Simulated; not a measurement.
# Au4Ga4, PBE: a self-consistent calculation at fixed positions

Program: an electronic-structure code (development build), plane waves with its own PAW datasets. The cell is a known structure type with other elements put in, then strained and with its atoms displaced. It was generated, and needn't be a real material.

## Input

Lengths are in Å, energies in eV and positions fractional. Keys for the starting density, mixing and convergence are left out.

```yaml
crystal:
  lattice:
    - [5.221737, 0.022762, 0.011639]
    - [0.022762, 5.286356, 0.056916]
    - [0.011639, 0.056916, 5.312632]
  atoms:
    - { symbol: Au, position: [0.364605, 0.417997, 0.395126] }
    - { symbol: Au, position: [0.126331, 0.54111, 0.90993] }
    - { symbol: Au, position: [0.913281, 0.004904, 0.590407] }
    - { symbol: Au, position: [0.64366, 0.871468, 0.113791] }
    - { symbol: Ga, position: [0.111514, 0.127483, 0.051996] }
    - { symbol: Ga, position: [0.460211, 0.934357, 0.538354] }
    - { symbol: Ga, position: [0.597033, 0.421048, 0.904082] }
    - { symbol: Ga, position: [0.858155, 0.606255, 0.44253] }
kpoints:
  mp_grid: { grid: [4, 4, 4], shift: [0.5, 0.0, 0.0] }
magnetization:
  spin_polarized: false
scf:
  occupations: { method: fermi_dirac }
  lower_state_search: "off"
hamiltonian:
  pseudopotentials: { kind: paw }
  xc: pbe
basis:
  ecutwfc: 420
```

## Result

- Free energy: -67728.6296 eV per cell, -8466.0787 eV per atom (its zero depends on the PAW datasets)
- Energy extrapolated to zero smearing: -67728.5773 eV per cell
- Valence electrons: 128
- k-points at the start of the run: 32
- Spin: not polarised

Electrons near each atom are the smooth valence density's integral over a sphere (radii in Å: Au 1.40, Ga 1.40). The spheres may overlap, only waves up to 11 Å⁻¹ are summed, and the values aren't ionic charges.

| Atom | Electrons |
|---|---|
| Au 1 | 17.81 |
| Au 2 | 17.94 |
| Au 3 | 17.99 |
| Au 4 | 17.94 |
| Ga 5 | 12.09 |
| Ga 6 | 12.14 |
| Ga 7 | 11.95 |
| Ga 8 | 12.27 |

Long-wave Fourier components of the smooth valence density, as its integral over the cell times exp(-iG·r), in electrons:

| h k l | d, Å | Re | Im |
|---|---|---|---|
| 0 0 1 | 5.312 | -2.10 | -1.66 |
| 0 1 0 | 5.285 | -2.94 | 5.33 |
| 1 0 0 | 5.222 | -0.02 | 2.56 |
| 0 1 1 | 3.787 | -6.08 | -5.26 |
| 1 0 1 | 3.732 | 3.20 | 6.66 |
| 1 1 0 | 3.731 | -12.8 | 13.9 |
| 1 0 -1 | 3.716 | 2.82 | -15.2 |
| 0 1 -1 | 3.707 | -10.7 | -3.43 |
| 1 -1 0 | 3.699 | 19.0 | 16.1 |
| 1 1 1 | 3.079 | -3.75 | 8.28 |
| 1 -1 -1 | 3.053 | -8.52 | 17.5 |
| 1 1 -1 | 3.027 | 1.46 | -21.6 |
| 1 -1 1 | 3.018 | 0.97 | -3.93 |
| 0 0 2 | 2.656 | 36.4 | 4.18 |

This state isn't known to be the ground state.
